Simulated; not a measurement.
# O8Ni6, PBE: a self-consistent calculation at fixed positions

Program: an electronic-structure code (development build), plane waves with its own PAW datasets. The cell is a known structure type with other elements put in, then strained and with its atoms displaced. It was generated, and needn't be a real material.

## Input

Lengths are in Å, energies in eV and positions fractional. Keys for the starting density, mixing and convergence are left out.

```yaml
crystal:
  lattice:
    - [-0.028206, 4.180432, 4.131699]
    - [4.14764, -0.044934, 4.148428]
    - [4.098051, 4.147572, 0.004655]
  atoms:
    - { symbol: O, position: [0.848521, 0.846288, 0.833346] }
    - { symbol: O, position: [0.410007, 0.832102, 0.870803] }
    - { symbol: O, position: [0.857517, 0.858964, 0.404781] }
    - { symbol: O, position: [0.855024, 0.443018, 0.845507] }
    - { symbol: O, position: [0.400093, 0.359016, 0.411176] }
    - { symbol: O, position: [0.815397, 0.330229, 0.41416] }
    - { symbol: O, position: [0.330271, 0.369556, 0.817247] }
    - { symbol: O, position: [0.427981, 0.77133, 0.403267] }
    - { symbol: Ni, position: [0.27125, 0.225823, 0.249036] }
    - { symbol: Ni, position: [0.655018, 0.585839, 0.645671] }
    - { symbol: Ni, position: [0.096583, 0.674176, 0.576419] }
    - { symbol: Ni, position: [0.639915, 0.645073, 0.120845] }
    - { symbol: Ni, position: [0.609704, 0.114729, 0.60528] }
    - { symbol: Ni, position: [0.004905, 0.060658, 0.984873] }
kpoints:
  mp_grid: { grid: [4, 4, 4], shift: [0.5, 0.0, 0.0] }
magnetization:
  spin_polarized: false
scf:
  occupations: { method: fermi_dirac }
  lower_state_search: "off"
hamiltonian:
  pseudopotentials: { kind: paw }
  xc: pbe
basis:
  ecutwfc: 420
```

## Result

- Free energy: -39564.0725 eV per cell, -2826.0052 eV per atom (its zero depends on the PAW datasets)
- Energy extrapolated to zero smearing: -39563.8665 eV per cell
- Valence electrons: 156
- k-points at the start of the run: 32
- Spin: not polarised

Electrons near each atom are the smooth valence density's integral over a sphere (radii in Å: O 0.95, Ni 1.38). The spheres may overlap, only waves up to 11 Å⁻¹ are summed, and the values aren't ionic charges.

| Atom | Electrons |
|---|---|
| O 1 | 5.71 |
| O 2 | 5.60 |
| O 3 | 5.73 |
| O 4 | 5.77 |
| O 5 | 5.68 |
| O 6 | 5.64 |
| O 7 | 5.53 |
| O 8 | 5.69 |
| Ni 9 | 17.23 |
| Ni 10 | 18.57 |
| Ni 11 | 18.98 |
| Ni 12 | 18.77 |
| Ni 13 | 19.30 |
| Ni 14 | 17.57 |

Long-wave Fourier components of the smooth valence density, as its integral over the cell times exp(-iG·r), in electrons:

| h k l | d, Å | Re | Im |
|---|---|---|---|
| 0 1 0 | 4.839 | -6.35 | 6.52 |
| 1 0 0 | 4.813 | -8.82 | 14.6 |
| 1 1 1 | 4.770 | -9.14 | -23.6 |
| 0 0 1 | 4.763 | -15.0 | 10.4 |
| 1 0 1 | 4.186 | -4.30 | 1.70 |
| 1 1 0 | 4.138 | -4.79 | -5.46 |
| 0 1 1 | 4.136 | -0.65 | -6.56 |
| 1 -1 0 | 2.970 | 28.8 | -8.11 |
| 0 1 -1 | 2.947 | 23.7 | -0.40 |
| 2 1 1 | 2.938 | 26.5 | -6.33 |
| 1 2 1 | 2.933 | 24.5 | -14.6 |
| 1 0 -1 | 2.918 | 27.6 | -4.87 |
| 1 1 2 | 2.915 | 28.3 | 10.8 |
| 1 -1 1 | 2.535 | 35.2 | -10.3 |

This state isn't known to be the ground state.
